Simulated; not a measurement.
# AgP2Sm, PBE: a self-consistent calculation at fixed positions

Program: an electronic-structure code (development build), plane waves with its own PAW datasets. The cell is a known structure type with other elements put in, then strained and with its atoms displaced. It was generated, and needn't be a real material.

## Input

Lengths are in Å, energies in eV and positions fractional. Keys for the starting density, mixing and convergence are left out.

```yaml
crystal:
  lattice:
    - [-0.004603, 3.502151, 3.5437]
    - [3.549054, -0.103147, 3.642245]
    - [3.431825, 3.483466, 0.014082]
  atoms:
    - { symbol: Ag, position: [0.030506, 0.968024, 0.986079] }
    - { symbol: P, position: [0.391173, 0.220465, 0.168044] }
    - { symbol: P, position: [0.802112, 0.791603, 0.694123] }
    - { symbol: Sm, position: [0.482786, 0.547089, 0.455206] }
kpoints:
  mp_grid: { grid: [5, 4, 5], shift: [0.5, 0.5, 0.0] }
magnetization:
  spin_polarized: false
scf:
  occupations: { method: fermi_dirac }
  lower_state_search: "off"
hamiltonian:
  pseudopotentials: { kind: paw }
  xc: pbe
basis:
  ecutwfc: 420
```

## Result

- Free energy: -17343.2889 eV per cell, -4335.8222 eV per atom (its zero depends on the PAW datasets)
- Energy extrapolated to zero smearing: -17342.9287 eV per cell
- Valence electrons: 45
- k-points at the start of the run: 50
- Spin: not polarised

Electrons near each atom are the smooth valence density's integral over a sphere (radii in Å: Ag 1.40, P 1.39, Sm 1.40). The spheres may overlap, only waves up to 11 Å⁻¹ are summed, and the values aren't ionic charges.

| Atom | Electrons |
|---|---|
| Ag 1 | 17.94 |
| P 2 | 4.28 |
| P 3 | 4.24 |
| Sm 4 | 13.69 |

Long-wave Fourier components of the smooth valence density, as its integral over the cell times exp(-iG·r), in electrons:

| h k l | d, Å | Re | Im |
|---|---|---|---|
| 0 1 0 | 4.211 | 5.49 | 6.28 |
| 1 0 0 | 4.059 | 2.47 | -3.23 |
| 1 1 1 | 4.051 | 3.83 | 0.42 |
| 0 0 1 | 4.028 | 4.80 | -1.53 |
| 1 1 0 | 3.584 | 20.1 | 1.26 |
| 1 0 1 | 3.542 | 18.5 | 3.24 |
| 0 1 1 | 3.490 | 19.0 | 2.01 |
| 0 1 -1 | 2.549 | 18.9 | -3.63 |
| 1 2 1 | 2.540 | 19.6 | 1.26 |
| 1 -1 0 | 2.529 | 18.3 | -2.43 |
| 2 1 1 | 2.491 | 19.0 | -1.03 |
| 1 0 -1 | 2.462 | 18.0 | -5.69 |
| 1 1 2 | 2.445 | 18.6 | 4.86 |
| 1 2 0 | 2.194 | 3.80 | 4.71 |

This state isn't known to be the ground state.
